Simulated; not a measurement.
# Rh3Tl3Y2La, a composed functional +U: a self-consistent calculation at fixed positions

Program: an electronic-structure code (development build), plane waves with its own PAW datasets. The cell is a crystal's, with a point defect. It was generated, and needn't be a real material.

## Input

Lengths are in Å, energies in eV and positions fractional. Keys for the starting density, mixing and convergence are left out.

```yaml
crystal:
  lattice:
    - [4.037654, 6.812007, -0.01329]
    - [-3.908113, 6.737216, -0.062995]
    - [0.024063, -0.021323, 3.694438]
  atoms:
    - { symbol: Rh, position: [0.997973, 0.996668, 0.505574] }
    - { symbol: Tl, position: [0.239984, 0.756052, 0.011871] }
    - { symbol: Tl, position: [0.748701, 0.018962, 0.009351] }
    - { symbol: Tl, position: [0.986121, 0.258572, 0.002163] }
    - { symbol: Rh, position: [0.337915, 0.324383, 0.996598] }
    - { symbol: Rh, position: [0.674079, 0.654875, 0.001581] }
    - { symbol: "Y", position: [0.580269, 0.426869, 0.508522] }
    - { symbol: "Y", position: [0.42161, 0.000941, 0.525086] }
    - { symbol: La, position: [0.004238, 0.589095, 0.479652] }
kpoints:
  mp_grid: { grid: [3, 3, 5], shift: [0.5, 0.5, 0.0] }
magnetization:
  spin_polarized: false
scf:
  occupations: { method: gaussian, width: 0.0119 }
  lower_state_search: "off"
hamiltonian:
  pseudopotentials: { kind: paw }
  xc: { exchange: rpbe, correlation: pbe }
  hubbard:
    projectors: all-electron-ortho-atomic
    sites: [{ species: Rh, l: d, u_eff: 2.05 }]
basis:
  ecutwfc: 420
```

## Result

- Free energy: -67579.2325 eV per cell, -7508.8036 eV per atom (its zero depends on the PAW datasets)
- Energy extrapolated to zero smearing: -67579.2323 eV per cell
- Valence electrons: 123
- k-points at the start of the run: 23
- Spin: not polarised

Electrons near each atom are the smooth valence density's integral over a sphere (radii in Å: Rh 1.40, Tl 1.40, Y 1.40, La 1.40). The spheres may overlap, only waves up to 11 Å⁻¹ are summed, and the values aren't ionic charges.

| Atom | Electrons |
|---|---|
| Rh 1 | 16.52 |
| Tl 2 | 11.48 |
| Tl 3 | 11.49 |
| Tl 4 | 11.47 |
| Rh 5 | 16.30 |
| Rh 6 | 16.30 |
| Y 7 | 8.86 |
| Y 8 | 8.83 |
| La 9 | 8.31 |

Eigenvalues of the Hubbard occupation matrices (for one spin):

- Rh 1 4d: 0.82 0.83 0.88 0.89 0.91
- Rh 5 4d: 0.81 0.84 0.85 0.89 0.89
- Rh 6 4d: 0.81 0.84 0.85 0.89 0.89

Long-wave Fourier components of the smooth valence density, as its integral over the cell times exp(-iG·r), in electrons:

| h k l | d, Å | Re | Im |
|---|---|---|---|
| 1 0 0 | 6.911 | 4.74 | 1.65 |
| 0 1 0 | 6.796 | 4.33 | -1.52 |
| 1 1 0 | 6.773 | 6.66 | 0.44 |
| 1 -1 0 | 3.972 | 20.6 | 1.97 |
| 2 1 0 | 3.958 | 25.3 | -3.72 |
| 1 2 0 | 3.894 | 22.2 | 9.49 |
| 0 0 1 | 3.694 | 19.5 | 0.02 |
| 2 0 0 | 3.455 | 3.26 | 1.14 |
| 0 2 0 | 3.398 | 4.18 | -1.11 |
| 2 2 0 | 3.387 | 3.50 | 1.67 |
| 0 1 -1 | 3.269 | -13.8 | -2.80 |
| 1 0 1 | 3.265 | -9.20 | -0.48 |
| 1 1 -1 | 3.259 | -12.2 | 0.07 |
| 1 0 -1 | 3.251 | -10.1 | 2.43 |

This state isn't known to be the ground state.
